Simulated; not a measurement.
# SrTiI3, PBE: a self-consistent calculation at fixed positions

Program: an electronic-structure code (development build), plane waves with its own PAW datasets. The cell is a known structure type with other elements put in, then strained and with its atoms displaced. It was generated, and needn't be a real material.

## Input

Lengths are in Å, energies in eV and positions fractional. Keys for the starting density, mixing and convergence are left out.

```yaml
crystal:
  lattice:
    - [5.185869, -0.077013, -0.048637]
    - [-0.077013, 5.201538, 0.100501]
    - [-0.048637, 0.100501, 5.163966]
  atoms:
    - { symbol: Sr, position: [0.990184, 0.003845, 0.004969] }
    - { symbol: Ti, position: [0.514533, 0.500142, 0.492868] }
    - { symbol: I, position: [0.013171, 0.49646, 0.494484] }
    - { symbol: I, position: [0.498245, 0.012191, 0.492194] }
    - { symbol: I, position: [0.497332, 0.486113, 0.005565] }
kpoints:
  mp_grid: { grid: [4, 4, 4], shift: [0.0, 0.5, 0.5] }
magnetization:
  spin_polarized: false
scf:
  occupations: { method: fermi_dirac }
  lower_state_search: "off"
hamiltonian:
  pseudopotentials: { kind: paw }
  xc: pbe
basis:
  ecutwfc: 420
```

## Result

- Free energy: -28584.4259 eV per cell, -5716.8852 eV per atom (its zero depends on the PAW datasets)
- Energy extrapolated to zero smearing: -28584.3305 eV per cell
- Valence electrons: 73
- k-points at the start of the run: 32
- Spin: not polarised

Electrons near each atom are the smooth valence density's integral over a sphere (radii in Å: Sr 1.40, Ti 1.40, I 1.40). The spheres may overlap, only waves up to 11 Å⁻¹ are summed, and the values aren't ionic charges.

| Atom | Electrons |
|---|---|
| Sr 1 | 7.95 |
| Ti 2 | 11.42 |
| I 3 | 15.29 |
| I 4 | 15.29 |
| I 5 | 15.30 |

Long-wave Fourier components of the smooth valence density, as its integral over the cell times exp(-iG·r), in electrons:

| h k l | d, Å | Re | Im |
|---|---|---|---|
| 0 1 0 | 5.197 | -16.8 | -2.78 |
| 1 0 0 | 5.184 | -16.8 | -0.18 |
| 0 0 1 | 5.160 | -16.7 | -2.34 |
| 0 1 1 | 3.734 | 2.32 | 0.45 |
| 1 -1 0 | 3.725 | 2.36 | -0.92 |
| 1 0 -1 | 3.690 | 2.28 | -0.31 |
| 1 0 1 | 3.625 | 2.23 | 1.25 |
| 1 1 0 | 3.618 | 2.19 | 2.11 |
| 0 1 -1 | 3.594 | 2.39 | -0.46 |
| 1 -1 -1 | 3.080 | 28.2 | 0.19 |
| 1 1 1 | 2.982 | 27.4 | 0.61 |
| 1 -1 1 | 2.964 | 27.1 | 0.18 |
| 1 1 -1 | 2.943 | 26.9 | 0.59 |
| 0 2 0 | 2.599 | 36.5 | 0.40 |

This state isn't known to be the ground state.
